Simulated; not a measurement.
# V2Co4Cl4O6, PBE +U: a self-consistent calculation at fixed positions

Program: an electronic-structure code (development build), plane waves with its own PAW datasets. The cell is a known structure type with other elements put in, at an estimated volume. It was generated, and needn't be a real material.

## Input

Lengths are in Å, energies in eV and positions fractional. Keys for the starting density, mixing and convergence are left out.

```yaml
crystal:
  lattice:
    - [5.69118008, 0.0, 0.0]
    - [0.74097693, 5.75236746, 0.0]
    - [2.58608666, 2.33505418, 6.16979213]
  atoms:
    - { symbol: V, position: [0.22714, 0.23982, 0.75794] }
    - { symbol: V, position: [0.77286, 0.76018, 0.24206] }
    - { symbol: Co, position: [0.71739, 0.55894, 0.73304] }
    - { symbol: Co, position: [0.28261, 0.44106, 0.26696] }
    - { symbol: Co, position: [0.27495, 0.82169, 0.53835] }
    - { symbol: Co, position: [0.72505, 0.17831, 0.46165] }
    - { symbol: Cl, position: [0.14839, 0.07679, 0.24609] }
    - { symbol: Cl, position: [0.85161, 0.92321, 0.75391] }
    - { symbol: Cl, position: [0.69513, 0.30414, 0.08531] }
    - { symbol: Cl, position: [0.30487, 0.69586, 0.91469] }
    - { symbol: O, position: [0.5112, 0.3359, 0.7027] }
    - { symbol: O, position: [0.4888, 0.6641, 0.2973] }
    - { symbol: O, position: [0.3342, 0.1641, 0.5339] }
    - { symbol: O, position: [0.6658, 0.8359, 0.4661] }
    - { symbol: O, position: [0.0931, 0.5028, 0.6465] }
    - { symbol: O, position: [0.9069, 0.4972, 0.3535] }
kpoints:
  mp_grid: { grid: [4, 4, 3], shift: [0.0, 0.0, 0.0] }
magnetization:
  spin_polarized: true
scf:
  occupations: { method: fermi_dirac }
hamiltonian:
  pseudopotentials: { kind: paw }
  xc: pbe
  hubbard:
    projectors: all-electron-ortho-atomic
    sites:
      - { species: Co, l: d, u_eff: 4.5 }
      - { species: V, l: d, u_eff: 4.09 }
basis:
  ecutwfc: 420
```

## Result

- Free energy: -34039.3317 eV per cell, -2127.4582 eV per atom (its zero depends on the PAW datasets)
- Energy extrapolated to zero smearing: -34039.3316 eV per cell
- Valence electrons: 158
- k-points at the start of the run: 26 (the crystal's symmetry wasn't imposed)
- Spin: collinear
- Total spin moment of the cell: about 0.0 μB

Electrons near each atom are the smooth valence density's integral over a sphere (radii in Å: V 1.40, Co 1.39, Cl 1.28, O 0.95). The spheres may overlap, only waves up to 11 Å⁻¹ are summed, and the values aren't ionic charges. The spin moments are the program's own, from other spheres that don't overlap.

| Atom | Electrons | Spin moment, μB |
|---|---|---|
| V 1 | 14.55 | -0.68 |
| V 2 | 14.55 | 0.68 |
| Co 3 | 16.58 | -2.47 |
| Co 4 | 16.58 | 2.47 |
| Co 5 | 16.60 | -2.48 |
| Co 6 | 16.60 | 2.48 |
| Cl 7 | 6.38 | 0.02 |
| Cl 8 | 6.38 | -0.02 |
| Cl 9 | 6.36 | 0.01 |
| Cl 10 | 6.36 | -0.01 |
| O 11 | 5.86 | 0.03 |
| O 12 | 5.86 | -0.03 |
| O 13 | 5.89 | 0.04 |
| O 14 | 5.89 | -0.04 |
| O 15 | 5.87 | 0.00 |
| O 16 | 5.87 | 0.00 |

Long-wave Fourier components of the smooth valence density, as its integral over the cell times exp(-iG·r), in electrons:

| h k l | d, Å | Re | Im |
|---|---|---|---|
| 0 0 1 | 6.170 | -43.0 | 0.00 |
| 0 1 0 | 5.380 | -18.5 | 0.00 |
| 1 0 0 | 5.298 | -12.3 | 0.00 |
| 0 1 1 | 5.032 | -5.29 | 0.00 |
| 1 0 1 | 4.951 | 6.82 | 0.00 |
| 1 1 1 | 4.275 | 12.1 | 0.00 |
| 1 -1 0 | 3.794 | 9.45 | 0.00 |
| 1 1 0 | 3.756 | -2.60 | 0.00 |
| 0 1 -1 | 3.489 | -12.8 | 0.00 |
| 1 0 -1 | 3.471 | 4.17 | 0.00 |
| 1 1 2 | 3.313 | 28.8 | 0.00 |
| 1 -1 -1 | 3.236 | -4.53 | 0.00 |
| 1 -1 1 | 3.228 | 38.9 | 0.00 |
| 0 1 2 | 3.211 | 35.1 | 0.00 |

This state isn't known to be the ground state.
